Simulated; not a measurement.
# K2TiF6, r2SCAN: a self-consistent calculation at fixed positions

Program: an electronic-structure code (development build), plane waves with its own PAW datasets. The cell matches entry 2010891 of the Crystallography Open Database, at 0.998 times its volume per atom.

## Input

Lengths are in Å, energies in eV and positions fractional. Keys for the starting density, mixing and convergence are left out.

```yaml
crystal:
  lattice:
    - [5.73156012, 0.0, 0.0]
    - [-2.86578006, 4.96367457, 0.0]
    - [0.0, 0.0, 4.66037777]
  atoms:
    - { symbol: K, position: [0.33333, 0.66667, 0.69254] }
    - { symbol: K, position: [0.66667, 0.33333, 0.30746] }
    - { symbol: Ti, position: [0.0, 0.0, 0.0] }
    - { symbol: F, position: [0.15549, 0.31099, 0.22237] }
    - { symbol: F, position: [0.68901, 0.8445, 0.22237] }
    - { symbol: F, position: [0.1555, 0.84451, 0.22237] }
    - { symbol: F, position: [0.31099, 0.15549, 0.77763] }
    - { symbol: F, position: [0.8445, 0.68901, 0.77763] }
    - { symbol: F, position: [0.84451, 0.1555, 0.77763] }
kpoints:
  mp_grid: { grid: [4, 4, 4], shift: [0.0, 0.0, 0.0] }
magnetization:
  spin_polarized: false
scf:
  occupations: { method: fermi_dirac }
  lower_state_search: "off"
hamiltonian:
  pseudopotentials: { kind: paw }
  xc: r2scan
basis:
  ecutwfc: 500
```

## Result

- Free energy: -10462.2548 eV per cell, -1162.4728 eV per atom (its zero depends on the PAW datasets)
- Energy extrapolated to zero smearing: -10462.2548 eV per cell
- Valence electrons: 72
- k-points at the start of the run: 13
- Spin: not polarised

Electrons near each atom are the smooth valence density's integral over a sphere (radii in Å: K 1.40, Ti 1.40, F 0.96). The spheres may overlap, only waves up to 11 Å⁻¹ are summed, and the values aren't ionic charges.

| Atom | Electrons |
|---|---|
| K 1 | 7.81 |
| K 2 | 7.81 |
| Ti 3 | 12.58 |
| F 4 | 6.76 |
| F 5 | 6.76 |
| F 6 | 6.76 |
| F 7 | 6.76 |
| F 8 | 6.76 |
| F 9 | 6.76 |

Long-wave Fourier components of the smooth valence density, as its integral over the cell times exp(-iG·r), in electrons:

| h k l | d, Å | Re | Im |
|---|---|---|---|
| 0 1 0 | 4.964 | 12.1 | 0.00 |
| 1 0 0 | 4.964 | 12.1 | 0.00 |
| 1 -1 0 | 4.964 | 12.1 | 0.00 |
| 0 0 1 | 4.660 | 11.0 | 0.00 |
| 0 1 1 | 3.398 | 10.5 | 0.00 |
| 0 1 -1 | 3.398 | 11.8 | 0.00 |
| 1 0 1 | 3.398 | 11.8 | 0.00 |
| 1 0 -1 | 3.398 | 10.5 | 0.00 |
| 1 -1 1 | 3.398 | 10.5 | 0.00 |
| 1 -1 -1 | 3.398 | 11.8 | 0.00 |
| 1 1 0 | 2.866 | 6.19 | 0.00 |
| 1 -2 0 | 2.866 | 6.19 | 0.00 |
| 2 -1 0 | 2.866 | 6.19 | 0.00 |
| 0 2 0 | 2.482 | -12.5 | 0.00 |

This state isn't known to be the ground state.
